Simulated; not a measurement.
# ErS2Gd, r2SCAN: a self-consistent calculation at fixed positions

Program: an electronic-structure code (development build), plane waves with its own PAW datasets. The cell is a known structure type with other elements put in, at an estimated volume. It was generated, and needn't be a real material.

## Input

Lengths are in Å, energies in eV and positions fractional. Keys for the starting density, mixing and convergence are left out.

```yaml
crystal:
  lattice:
    - [1.99410025, 3.45388299, 0.0]
    - [-1.99410025, 3.45388299, 0.0]
    - [0.0, -2.30258535, 6.73909881]
  atoms:
    - { symbol: Er, position: [0.0, 0.0, 0.0], spin: 3.0 }
    - { symbol: S, position: [0.25716, 0.25716, 0.77148] }
    - { symbol: S, position: [0.74284, 0.74284, 0.22852] }
    - { symbol: Gd, position: [0.5, 0.5, 0.5], spin: -7.0 }
kpoints:
  mp_grid: { grid: [5, 5, 3], shift: [0.5, 0.5, 0.5] }
magnetization:
  spin_polarized: true
scf:
  occupations: { method: fermi_dirac, width: 0.0178 }
hamiltonian:
  pseudopotentials: { kind: paw }
  xc: r2scan
basis:
  ecutwfc: 500
```

## Result

- Free energy: -23266.3846 eV per cell, -5816.5962 eV per atom (its zero depends on the PAW datasets)
- Energy extrapolated to zero smearing: -23266.3819 eV per cell
- Valence electrons: 52
- k-points at the start of the run: 38 (the crystal's symmetry wasn't imposed)
- Spin: collinear
- Total spin moment of the cell: about -4.7 μB

Electrons near each atom are the smooth valence density's integral over a sphere (radii in Å: Er 1.40, S 1.32, Gd 1.40). The spheres may overlap, only waves up to 11 Å⁻¹ are summed, and the values aren't ionic charges. The spin moments are the program's own, from other spheres that don't overlap.

| Atom | Electrons | Spin moment, μB |
|---|---|---|
| Er 1 | 19.91 | 2.68 |
| S 2 | 5.46 | 0.01 |
| S 3 | 5.46 | 0.01 |
| Gd 4 | 15.66 | -7.15 |

Long-wave Fourier components of the smooth valence density, as its integral over the cell times exp(-iG·r), in electrons:

| h k l | d, Å | Re | Im |
|---|---|---|---|
| 0 0 1 | 6.739 | 5.48 | 0.00 |
| 0 1 0 | 3.405 | 3.83 | 0.00 |
| 1 0 0 | 3.405 | 3.84 | 0.00 |
| 1 1 -1 | 3.405 | 3.82 | 0.00 |
| 0 0 2 | 3.369 | 20.7 | 0.00 |
| 1 1 0 | 3.268 | 20.3 | 0.00 |
| 0 1 -1 | 3.268 | 20.3 | 0.00 |
| 1 0 -1 | 3.268 | 20.3 | 0.00 |
| 0 1 1 | 2.852 | 28.7 | 0.00 |
| 1 0 1 | 2.852 | 28.7 | 0.00 |
| 1 1 -2 | 2.852 | 28.6 | 0.00 |
| 1 1 1 | 2.626 | 3.05 | 0.00 |
| 0 1 -2 | 2.626 | 3.07 | 0.00 |
| 1 0 -2 | 2.626 | 3.06 | 0.00 |

This state isn't known to be the ground state. An open f shell has many self-consistent states, and a run often ends in a higher one.
